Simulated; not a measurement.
# LiO2, r2SCAN: a self-consistent calculation at fixed positions

Program: an electronic-structure code (development build), plane waves with its own PAW datasets. The system is an isolated atom, molecule or cluster in a periodic box.

## Input

Lengths are in Å, energies in eV and positions fractional. Keys for the starting density, mixing and convergence are left out.

```yaml
crystal:
  lattice:
    - [11.07963, 0.0, 0.0]
    - [0.0, 11.07963, 0.0]
    - [0.0, 0.0, 11.07963]
  atoms:
    - { symbol: Li, position: [0.5, 0.5, 0.5] }
    - { symbol: O, position: [0.618713342, 0.5, 0.582355068] }
    - { symbol: O, position: [0.381286658, 0.5, 0.582355068] }
kpoints:
  mp_grid: { grid: [1, 1, 1], shift: [0.0, 0.0, 0.0] }
magnetization:
  spin_polarized: true
scf:
  occupations: { method: fermi_dirac }
hamiltonian:
  pseudopotentials: { kind: paw }
  xc: r2scan
basis:
  ecutwfc: 500
```

## Result

- Free energy: -1334.4932 eV per cell, -444.8311 eV per atom (its zero depends on the PAW datasets)
- Energy extrapolated to zero smearing: -1334.4925 eV per cell
- Valence electrons: 15
- k-points at the start of the run: 1
- Spin: collinear
- Total spin moment of the cell: about 3.0 μB

Electrons near each atom are the smooth valence density's integral over a sphere (radii in Å: Li 1.40, O 0.95). The spheres may overlap, only waves up to 11 Å⁻¹ are summed, and the values aren't ionic charges. The spin moments are the program's own, from other spheres that don't overlap.

| Atom | Electrons | Spin moment, μB |
|---|---|---|
| Li 1 | 5.04 | 0.00 |
| O 2 | 5.27 | 1.07 |
| O 3 | 5.27 | 1.07 |

Long-wave Fourier components of the smooth valence density, as its integral over the cell times exp(-iG·r), in electrons:

| h k l | d, Å | Re | Im |
|---|---|---|---|
| 0 0 1 | 11.080 | -13.0 | 6.11 |
| 0 1 0 | 11.080 | -14.6 | 0.00 |
| 1 0 0 | 11.080 | -11.3 | 0.00 |
| 0 1 1 | 7.835 | 12.6 | -5.95 |
| 0 1 -1 | 7.835 | 12.6 | 5.95 |
| 1 0 1 | 7.835 | 9.84 | -4.36 |
| 1 0 -1 | 7.835 | 9.84 | 4.36 |
| 1 1 0 | 7.835 | 11.0 | 0.00 |
| 1 -1 0 | 7.835 | 11.0 | 0.00 |
| 1 1 1 | 6.397 | -9.62 | 4.25 |
| 1 1 -1 | 6.397 | -9.62 | -4.25 |
| 1 -1 1 | 6.397 | -9.62 | 4.25 |
| 1 -1 -1 | 6.397 | -9.62 | -4.25 |
| 0 0 2 | 5.540 | 7.88 | -9.67 |

This state isn't known to be the ground state.
